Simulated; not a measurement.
# Sb2Te4Ni4, PBE: a self-consistent calculation at fixed positions

Program: an electronic-structure code (development build), plane waves with its own PAW datasets. The cell is strained, with displaced atoms. It was generated, and needn't be a real material.

## Input

Lengths are in Å, energies in eV and positions fractional. Keys for the starting density, mixing and convergence are left out.

```yaml
crystal:
  lattice:
    - [3.881868, 0.005753, -0.006483]
    - [-1.935952, 3.365834, 0.003837]
    - [-0.025968, 0.002753, 15.667205]
  atoms:
    - { symbol: Sb, position: [0.358843, 0.661934, 0.24889] }
    - { symbol: Sb, position: [0.669166, 0.337833, 0.751345] }
    - { symbol: Te, position: [0.350605, 0.683674, 0.588487] }
    - { symbol: Te, position: [0.658233, 0.350775, 0.09064] }
    - { symbol: Te, position: [0.349681, 0.675422, 0.913777] }
    - { symbol: Te, position: [0.661673, 0.322878, 0.415372] }
    - { symbol: Ni, position: [0.997818, 0.003406, 0.166926] }
    - { symbol: Ni, position: [0.006028, 0.988714, 0.663678] }
    - { symbol: Ni, position: [0.006739, 0.007148, 0.333084] }
    - { symbol: Ni, position: [0.992027, 0.007441, 0.83695] }
kpoints:
  mp_grid: { grid: [5, 5, 2], shift: [0.5, 0.5, 0.0] }
magnetization:
  spin_polarized: false
scf:
  occupations: { method: fermi_dirac }
  lower_state_search: "off"
hamiltonian:
  pseudopotentials: { kind: paw }
  xc: pbe
basis:
  ecutwfc: 420
```

## Result

- Free energy: -64250.1571 eV per cell, -6425.0157 eV per atom (its zero depends on the PAW datasets)
- Energy extrapolated to zero smearing: -64250.0724 eV per cell
- Valence electrons: 166
- k-points at the start of the run: 26
- Spin: not polarised

Electrons near each atom are the smooth valence density's integral over a sphere (radii in Å: Sb 1.40, Te 1.40, Ni 1.38). The spheres may overlap, only waves up to 11 Å⁻¹ are summed, and the values aren't ionic charges.

| Atom | Electrons |
|---|---|
| Sb 1 | 13.26 |
| Sb 2 | 13.22 |
| Te 3 | 14.14 |
| Te 4 | 14.15 |
| Te 5 | 14.13 |
| Te 6 | 14.10 |
| Ni 7 | 18.00 |
| Ni 8 | 17.93 |
| Ni 9 | 17.90 |
| Ni 10 | 17.93 |

Long-wave Fourier components of the smooth valence density, as its integral over the cell times exp(-iG·r), in electrons:

| h k l | d, Å | Re | Im |
|---|---|---|---|
| 0 0 1 | 15.667 | 0.09 | -0.45 |
| 0 0 2 | 7.834 | -34.0 | -0.58 |
| 0 0 3 | 5.222 | -1.47 | 2.23 |
| 0 0 4 | 3.917 | -37.6 | 1.47 |
| 0 1 0 | 3.369 | 27.8 | 0.45 |
| 1 0 0 | 3.368 | 23.5 | 1.46 |
| 1 -1 0 | 3.359 | 30.5 | 0.79 |
| 1 0 -1 | 3.294 | -1.35 | 0.21 |
| 0 1 1 | 3.294 | -5.08 | 0.74 |
| 0 1 -1 | 3.293 | 1.84 | -0.52 |
| 1 0 1 | 3.291 | 1.19 | 1.22 |
| 1 -1 -1 | 3.287 | 2.70 | 3.80 |
| 1 -1 1 | 3.283 | 1.10 | -0.96 |
| 0 0 5 | 3.133 | 0.04 | -1.25 |

This state isn't known to be the ground state.
